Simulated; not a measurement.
# LiRhF6, PBEsol with spin-orbit coupling: a self-consistent calculation at fixed positions

Program: an electronic-structure code (development build), plane waves with its own PAW datasets. The cell is strained, with displaced atoms. It was generated, and needn't be a real material.

## Input

Lengths are in Å, energies in eV and positions fractional. Keys for the starting density, mixing and convergence are left out.

```yaml
crystal:
  lattice:
    - [2.566819, 4.302488, -0.034155]
    - [-2.513914, 4.271943, -0.013664]
    - [-0.036083, -2.882999, 4.531688]
  atoms:
    - { symbol: Li, position: [0.495737, 0.506794, 0.502034] }
    - { symbol: Rh, position: [0.004277, 0.000508, 0.003665], spin: 1, spin_axis: [-0.00672, -0.53676, 0.84371] }
    - { symbol: F, position: [0.230146, 0.886816, 0.75747] }
    - { symbol: F, position: [0.642738, 0.235073, 0.765734] }
    - { symbol: F, position: [0.897609, 0.627766, 0.761599] }
    - { symbol: F, position: [0.766474, 0.111511, 0.237077] }
    - { symbol: F, position: [0.367475, 0.763312, 0.238222] }
    - { symbol: F, position: [0.11716, 0.363336, 0.245644] }
kpoints:
  mp_grid: { grid: [4, 4, 4], shift: [0.5, 0.5, 0.5] }
magnetization:
  noncollinear: true
  spin_orbit: true
scf:
  occupations: { method: methfessel_paxton, width: 0.0229 }
hamiltonian:
  pseudopotentials: { kind: paw_fr }
  xc: pbesol
basis:
  ecutwfc: 420
```

## Result

- Free energy: -11344.0685 eV per cell, -1418.0086 eV per atom (its zero depends on the PAW datasets)
- Energy extrapolated to zero smearing: -11344.0685 eV per cell
- Valence electrons: 62
- k-points at the start of the run: 64
- Spin: spinor wavefunctions
- Total spin moment of the cell: about (0.1, 0.0, 1.9) μB

Electrons near each atom are the smooth valence density's integral over a sphere (radii in Å: Li 1.40, Rh 1.40, F 0.96). The spheres may overlap, only waves up to 11 Å⁻¹ are summed, and the values aren't ionic charges. The spin moments are the program's own, under a smooth weight round each atom that overlaps its neighbours', so an atom can show some of a neighbour's spin and they needn't add up to the total.

| Atom | Electrons | Spin moment (x, y, z), μB |
|---|---|---|
| Li 1 | 3.30 | 0.00, 0.00, 0.02 |
| Rh 2 | 17.58 | 0.07, 0.01, 1.04 |
| F 3 | 6.68 | 0.01, 0.00, 0.21 |
| F 4 | 6.68 | 0.01, 0.00, 0.21 |
| F 5 | 6.68 | 0.01, 0.00, 0.20 |
| F 6 | 6.68 | 0.01, 0.01, 0.21 |
| F 7 | 6.69 | 0.01, 0.00, 0.21 |
| F 8 | 6.70 | 0.01, 0.00, 0.22 |

Long-wave Fourier components of the smooth valence density, as the integral over the cell of the density times exp(-iG·r), in electrons:

| h k l | d, Å | Re | Im |
|---|---|---|---|
| 0 0 1 | 4.515 | 13.5 | -0.28 |
| 1 0 0 | 4.164 | 13.4 | -0.56 |
| 0 1 0 | 4.141 | 12.7 | -0.12 |
| 1 1 -1 | 4.100 | 13.2 | -0.20 |
| 1 0 -1 | 3.708 | 18.5 | -0.25 |
| 0 1 -1 | 3.657 | 18.6 | 0.29 |
| 1 1 0 | 3.604 | 18.8 | -0.25 |
| 0 1 1 | 2.673 | 7.30 | -0.59 |
| 1 1 -2 | 2.672 | 7.18 | 0.61 |
| 1 0 1 | 2.666 | 6.85 | 0.62 |
| 1 -1 0 | 2.540 | -3.30 | 0.21 |
| 2 1 -1 | 2.504 | -3.28 | -0.10 |
| 1 2 -1 | 2.478 | -2.53 | -0.37 |
| 1 0 -2 | 2.319 | 4.86 | 0.09 |

This state isn't known to be the ground state.
